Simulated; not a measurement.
# Ru2CaHg2, a composed functional: a self-consistent calculation at fixed positions

Program: an electronic-structure code (development build), plane waves with its own PAW datasets. The cell is a known structure type with other elements put in, at an estimated volume. It was generated, and needn't be a real material.

## Input

Lengths are in Å, energies in eV and positions fractional. Keys for the starting density, mixing and convergence are left out.

```yaml
crystal:
  lattice:
    - [4.295281, 0.0, 0.0]
    - [-2.14764, 3.719825, 0.0]
    - [0.0, 0.0, 7.234483]
  atoms:
    - { symbol: Ru, position: [0.3333, 0.6667, 0.2583] }
    - { symbol: Ru, position: [0.6667, 0.3333, 0.7417] }
    - { symbol: Ca, position: [0.0, 0.0, 0.0] }
    - { symbol: Hg, position: [0.3333, 0.6667, 0.6303] }
    - { symbol: Hg, position: [0.6667, 0.3333, 0.3697] }
kpoints:
  mp_grid: { grid: [3, 3, 2], shift: [0, 0, 0] }
magnetization:
  spin_polarized: false
scf:
  occupations: { method: fermi_dirac }
hamiltonian:
  pseudopotentials: { kind: paw }
  xc:
    exchange: pbe
    correlation: pbe
    exx: [{ coeff: 0.194, omega: 0.453 }, { coeff: 0.077 }]
basis:
  ecutwfc: 420
```

## Result

The hybrid ran on the mesh above. Its free energy and density were then corrected to a 5×5×3 mesh, by adding the change that a PBE run showed between the two meshes.

- Free energy: -41202.2476 eV per cell, -8240.4495 eV per atom (its zero depends on the PAW datasets)
- Valence electrons: 82
- k-points at the start of the run: 8
- Spin: not polarised

Electrons near each atom are the smooth valence density's integral over a sphere (radii in Å: Ru 1.40, Ca 1.40, Hg 1.40). The spheres may overlap, only waves up to 11 Å⁻¹ are summed, and the values aren't ionic charges.

| Atom | Electrons |
|---|---|
| Ru 1 | 15.11 |
| Ru 2 | 15.11 |
| Ca 3 | 8.40 |
| Hg 4 | 18.79 |
| Hg 5 | 18.79 |

Long-wave Fourier components of the smooth valence density, as its integral over the cell times exp(-iG·r), in electrons:

| h k l | d, Å | Re | Im |
|---|---|---|---|
| 0 0 1 | 7.234 | -17.8 | 0.00 |
| 0 1 0 | 3.720 | -19.4 | 0.00 |
| 1 0 0 | 3.720 | -19.4 | 0.00 |
| 1 -1 0 | 3.720 | -19.4 | 0.00 |
| 0 0 2 | 3.617 | -17.9 | 0.00 |
| 0 1 1 | 3.308 | 16.9 | 0.00 |
| 0 1 -1 | 3.308 | 14.5 | 0.00 |
| 1 0 1 | 3.308 | 14.5 | 0.00 |
| 1 0 -1 | 3.308 | 16.9 | 0.00 |
| 1 -1 1 | 3.308 | 16.9 | 0.00 |
| 1 -1 -1 | 3.308 | 14.5 | 0.00 |
| 0 1 2 | 2.593 | 31.1 | 0.00 |
| 0 1 -2 | 2.593 | -3.25 | 0.00 |
| 1 0 2 | 2.593 | -3.25 | 0.00 |

This state isn't known to be the ground state.
